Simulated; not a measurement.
# TlAg, PBE: a self-consistent calculation at fixed positions

Program: an electronic-structure code (development build), plane waves with its own PAW datasets. The cell is a known structure type with other elements put in, then strained and with its atoms displaced. It was generated, and needn't be a real material.

## Input

Lengths are in Å, energies in eV and positions fractional. Keys for the starting density, mixing and convergence are left out.

```yaml
crystal:
  lattice:
    - [3.691736, -0.00962, 0.007642]
    - [-0.00962, 3.686583, -0.000866]
    - [0.007642, -0.000866, 3.692157]
  atoms:
    - { symbol: Tl, position: [0.014892, 0.050496, 0.005751] }
    - { symbol: Ag, position: [0.532434, 0.530264, 0.533281] }
kpoints:
  mp_grid: { grid: [5, 5, 5], shift: [0.5, 0.0, 0.0] }
magnetization:
  spin_polarized: false
scf:
  occupations: { method: fermi_dirac }
  lower_state_search: "off"
hamiltonian:
  pseudopotentials: { kind: paw }
  xc: pbe
basis:
  ecutwfc: 420
```

## Result

- Free energy: -19034.4050 eV per cell, -9517.2025 eV per atom (its zero depends on the PAW datasets)
- Energy extrapolated to zero smearing: -19034.3926 eV per cell
- Valence electrons: 32
- k-points at the start of the run: 63
- Spin: not polarised

Electrons near each atom are the smooth valence density's integral over a sphere (radii in Å: Tl 1.40, Ag 1.40). The spheres may overlap, only waves up to 11 Å⁻¹ are summed, and the values aren't ionic charges.

| Atom | Electrons |
|---|---|
| Tl 1 | 11.23 |
| Ag 2 | 17.91 |

Long-wave Fourier components of the smooth valence density, as its integral over the cell times exp(-iG·r), in electrons:

| h k l | d, Å | Re | Im |
|---|---|---|---|
| 0 0 1 | 3.692 | -5.70 | 2.68 |
| 1 0 0 | 3.692 | -5.71 | 2.12 |
| 0 1 0 | 3.687 | -6.16 | 0.11 |
| 1 0 1 | 2.616 | 16.1 | -5.30 |
| 1 -1 0 | 2.615 | 17.0 | 1.13 |
| 0 1 -1 | 2.609 | 16.9 | -1.39 |
| 0 1 1 | 2.608 | 15.8 | -6.40 |
| 1 0 -1 | 2.605 | 17.1 | -0.27 |
| 1 1 0 | 2.602 | 15.7 | -6.63 |
| 1 -1 1 | 2.138 | -4.68 | 2.83 |
| 1 -1 -1 | 2.131 | -4.79 | -0.67 |
| 1 1 1 | 2.129 | -3.63 | 3.31 |
| 1 1 -1 | 2.124 | -4.95 | 0.10 |
| 0 0 2 | 1.846 | 10.1 | -3.27 |

This state isn't known to be the ground state.
